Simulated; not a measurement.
# Mg4In8S15, PBE: a self-consistent calculation at fixed positions

Program: an electronic-structure code (development build), plane waves with its own PAW datasets. The cell is a crystal's, with a point defect. It was generated, and needn't be a real material.

## Input

Lengths are in Å, energies in eV and positions fractional. Keys for the starting density, mixing and convergence are left out.

```yaml
crystal:
  lattice:
    - [-11.062869, 5.59929, 5.163513]
    - [5.509715, 0.063172, 5.056901]
    - [5.504764, 5.477827, 0.068123]
  atoms:
    - { symbol: Mg, position: [0.996994, 0.996442, 0.997554] }
    - { symbol: Mg, position: [0.503429, 0.498768, 0.501384] }
    - { symbol: Mg, position: [0.125243, 0.37276, 0.380783] }
    - { symbol: Mg, position: [0.62538, 0.868615, 0.880518] }
    - { symbol: In, position: [0.315481, 0.941781, 0.938003] }
    - { symbol: In, position: [0.810793, 0.442877, 0.425732] }
    - { symbol: In, position: [0.064711, 0.685264, 0.692105] }
    - { symbol: In, position: [0.560971, 0.188633, 0.181842] }
    - { symbol: In, position: [0.313881, 0.932977, 0.439638] }
    - { symbol: In, position: [0.811894, 0.437303, 0.937489] }
    - { symbol: In, position: [0.313591, 0.433313, 0.946002] }
    - { symbol: In, position: [0.813817, 0.935643, 0.439939] }
    - { symbol: S, position: [0.190681, 0.571638, 0.575349] }
    - { symbol: S, position: [0.689415, 0.072064, 0.0744] }
    - { symbol: S, position: [0.197734, 0.062075, 0.067837] }
    - { symbol: S, position: [0.701433, 0.566985, 0.560542] }
    - { symbol: S, position: [0.189614, 0.57871, 0.036178] }
    - { symbol: S, position: [0.691396, 0.071857, 0.545428] }
    - { symbol: S, position: [0.43471, 0.837952, 0.300014] }
    - { symbol: S, position: [0.93283, 0.339365, 0.791219] }
    - { symbol: S, position: [0.423898, 0.809499, 0.809356] }
    - { symbol: S, position: [0.91992, 0.310921, 0.299815] }
    - { symbol: S, position: [0.429414, 0.29123, 0.301214] }
    - { symbol: S, position: [0.194801, 0.041576, 0.575377] }
    - { symbol: S, position: [0.691369, 0.539507, 0.079743] }
    - { symbol: S, position: [0.432658, 0.293295, 0.834815] }
    - { symbol: S, position: [0.929256, 0.802603, 0.336233] }
kpoints:
  mp_grid: { grid: [2, 3, 3], shift: [0.0, 0.0, 0.5] }
magnetization:
  spin_polarized: false
scf:
  occupations: { method: fermi_dirac, width: 0.0889 }
  lower_state_search: "off"
hamiltonian:
  pseudopotentials: { kind: paw }
  xc: pbe
total_charge: 1
basis:
  ecutwfc: 420
```

## Result

- Free energy: -66034.5684 eV per cell, -2445.7248 eV per atom (its zero depends on the PAW datasets)
- Energy extrapolated to zero smearing: -66034.5463 eV per cell
- Valence electrons: 233
- k-points at the start of the run: 10
- Spin: not polarised

Electrons near each atom are the smooth valence density's integral over a sphere (radii in Å: Mg 1.40, In 1.40, S 1.32). The spheres may overlap, only waves up to 11 Å⁻¹ are summed, and the values aren't ionic charges.

| Atom | Electrons |
|---|---|
| Mg 1 | 8.81 |
| Mg 2 | 8.94 |
| Mg 3 | 8.96 |
| Mg 4 | 9.01 |
| In 5 | 11.52 |
| In 6 | 11.52 |
| In 7 | 11.46 |
| In 8 | 11.50 |
| In 9 | 11.53 |
| In 10 | 11.40 |
| In 11 | 11.48 |
| In 12 | 11.48 |
| S 13 | 5.40 |
| S 14 | 5.40 |
| S 15 | 5.38 |
| S 16 | 5.39 |
| S 17 | 5.40 |
| S 18 | 5.38 |
| S 19 | 5.42 |
| S 20 | 5.37 |
| S 21 | 5.40 |
| S 22 | 5.39 |
| S 23 | 5.42 |
| S 24 | 5.39 |
| S 25 | 5.42 |
| S 26 | 5.44 |
| S 27 | 5.40 |

Long-wave Fourier components of the smooth valence density, as its integral over the cell times exp(-iG·r), in electrons:

| h k l | d, Å | Re | Im |
|---|---|---|---|
| 1 0 0 | 12.508 | -5.98 | -1.91 |
| 1 -1 -1 | 6.600 | 2.60 | 4.23 |
| 0 0 1 | 6.510 | -0.62 | -5.45 |
| 2 0 0 | 6.254 | -21.9 | 15.0 |
| 0 1 1 | 6.218 | -13.8 | -20.7 |
| 0 1 0 | 6.146 | -1.40 | -4.29 |
| 1 -1 0 | 6.114 | -21.1 | -15.6 |
| 1 0 -1 | 6.109 | -22.7 | -14.4 |
| 2 -1 -1 | 5.519 | 0.41 | 4.42 |
| 1 0 1 | 5.490 | 0.91 | -4.11 |
| 1 1 0 | 5.065 | -1.39 | -4.79 |
| 2 -1 0 | 5.012 | -3.78 | 3.74 |
| 1 1 1 | 4.905 | 3.47 | -0.17 |
| 2 0 -1 | 4.835 | -4.37 | 1.10 |

This state isn't known to be the ground state.
